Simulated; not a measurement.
# CrSmO3, PBE: a self-consistent calculation at fixed positions

Program: an electronic-structure code (development build), plane waves with its own PAW datasets. The cell is a slab in vacuum. It was generated, and needn't be a real material.

## Input

Lengths are in Å, energies in eV and positions fractional. Keys for the starting density, mixing and convergence are left out.

```yaml
crystal:
  lattice:
    - [3.901602, 0.0, 0.0]
    - [0.009686, -3.916514, 0.0]
    - [0.0, 0.0, 14.808633]
  atoms:
    - { symbol: Cr, position: [0.532794, 0.51804, 0.193407] }
    - { symbol: Sm, position: [0.919177, 0.029915, 0.070801] }
    - { symbol: O, position: [0.521128, 0.465563, 0.075269] }
    - { symbol: O, position: [0.528971, 0.993371, 0.215013] }
    - { symbol: O, position: [0.010969, 0.594287, 0.198951] }
kpoints:
  mp_grid: { grid: [5, 5, 1], shift: [0.5, 0.5, 0.0] }
magnetization:
  spin_polarized: false
scf:
  occupations: { method: fermi_dirac }
  lower_state_search: "off"
hamiltonian:
  pseudopotentials: { kind: paw }
  xc: pbe
basis:
  ecutwfc: 420
```

## Result

- Free energy: -13321.3667 eV per cell, -2664.2733 eV per atom (its zero depends on the PAW datasets)
- Energy extrapolated to zero smearing: -13320.9133 eV per cell
- Valence electrons: 48
- k-points at the start of the run: 13
- Spin: not polarised

Electrons near each atom are the smooth valence density's integral over a sphere (radii in Å: Cr 1.40, Sm 1.40, O 0.95). The spheres may overlap, only waves up to 11 Å⁻¹ are summed, and the values aren't ionic charges.

| Atom | Electrons |
|---|---|
| Cr 1 | 14.37 |
| Sm 2 | 13.69 |
| O 3 | 5.68 |
| O 4 | 5.57 |
| O 5 | 5.60 |

Long-wave Fourier components of the smooth valence density, as its integral over the cell times exp(-iG·r), in electrons:

| h k l | d, Å | Re | Im |
|---|---|---|---|
| 0 0 1 | 14.809 | 27.1 | -33.7 |
| 0 0 2 | 7.404 | -7.46 | -29.9 |
| 0 0 3 | 4.936 | -14.4 | -4.33 |
| 0 1 0 | 3.917 | -4.16 | 1.15 |
| 1 0 0 | 3.902 | -6.01 | 8.66 |
| 0 1 1 | 3.786 | 3.57 | 5.11 |
| 0 1 -1 | 3.786 | -1.71 | -7.91 |
| 1 0 1 | 3.773 | 5.74 | 13.9 |
| 1 0 -1 | 3.773 | -4.45 | -1.81 |
| 0 0 4 | 3.702 | 2.33 | 3.94 |
| 0 1 2 | 3.462 | 9.69 | -1.74 |
| 0 1 -2 | 3.462 | 9.36 | -8.23 |
| 1 0 2 | 3.452 | 16.1 | 4.12 |
| 1 0 -2 | 3.452 | 4.46 | -1.45 |

This state isn't known to be the ground state.
